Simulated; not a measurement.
# F6Cr2K2, LDA: a self-consistent calculation at fixed positions

Program: an electronic-structure code (development build), plane waves with its own PAW datasets. The cell is strained, with displaced atoms. It was generated, and needn't be a real material.

## Input

Lengths are in Å, energies in eV and positions fractional. Keys for the starting density, mixing and convergence are left out.

```yaml
crystal:
  lattice:
    - [-0.37791, 5.838719, -0.034156]
    - [2.814588, 2.898643, 4.330596]
    - [2.664764, 2.939291, -4.262957]
  atoms:
    - { symbol: F, position: [0.971159, 0.235794, 0.218817] }
    - { symbol: F, position: [0.029804, 0.769321, 0.758478] }
    - { symbol: F, position: [0.496308, 0.240853, 0.771119] }
    - { symbol: F, position: [0.512124, 0.759751, 0.236517] }
    - { symbol: F, position: [0.432136, 0.283548, 0.288987] }
    - { symbol: F, position: [0.565986, 0.722782, 0.712171] }
    - { symbol: Cr, position: [0.497104, 0.49934, 0.503295] }
    - { symbol: K, position: [0.999782, 0.24712, 0.755334] }
    - { symbol: K, position: [0.015728, 0.741114, 0.24939] }
    - { symbol: Cr, position: [0.498582, 0.001751, 0.997483] }
kpoints:
  mp_grid: { grid: [4, 4, 4], shift: [0.0, 0.5, 0.5] }
magnetization:
  spin_polarized: false
scf:
  occupations: { method: gaussian, width: 0.0201 }
  lower_state_search: "off"
hamiltonian:
  pseudopotentials: { kind: paw }
  xc: lda
basis:
  ecutwfc: 420
```

## Result

- Free energy: -14404.0356 eV per cell, -1440.4036 eV per atom (its zero depends on the PAW datasets)
- Energy extrapolated to zero smearing: -14404.0304 eV per cell
- Valence electrons: 88
- k-points at the start of the run: 32
- Spin: not polarised

Electrons near each atom are the smooth valence density's integral over a sphere (radii in Å: F 0.96, Cr 1.40, K 1.40). The spheres may overlap, only waves up to 11 Å⁻¹ are summed, and the values aren't ionic charges.

| Atom | Electrons |
|---|---|
| F 1 | 6.66 |
| F 2 | 6.66 |
| F 3 | 6.67 |
| F 4 | 6.65 |
| F 5 | 6.68 |
| F 6 | 6.68 |
| Cr 7 | 13.40 |
| K 8 | 7.82 |
| K 9 | 7.81 |
| Cr 10 | 13.36 |

Long-wave Fourier components of the smooth valence density, as its integral over the cell times exp(-iG·r), in electrons:

| h k l | d, Å | Re | Im |
|---|---|---|---|
| 0 1 0 | 4.909 | -0.57 | -0.16 |
| 1 0 1 | 4.850 | 0.44 | 0.03 |
| 1 1 0 | 4.808 | -0.22 | 0.28 |
| 0 0 1 | 4.756 | 0.19 | 0.50 |
| 0 1 -1 | 4.295 | 22.0 | -2.27 |
| 1 0 0 | 4.270 | -20.9 | -0.71 |
| 1 1 1 | 4.003 | -20.5 | -0.66 |
| 1 -1 1 | 3.077 | -17.7 | 0.91 |
| 1 1 -1 | 2.981 | -16.9 | -1.19 |
| 1 2 0 | 2.953 | -16.9 | -0.72 |
| 0 1 1 | 2.921 | 18.7 | -0.52 |
| 2 1 1 | 2.919 | 20.1 | -1.52 |
| 1 0 2 | 2.904 | -16.4 | -1.57 |
| 0 2 -1 | 2.606 | -2.66 | -0.65 |

This state isn't known to be the ground state.
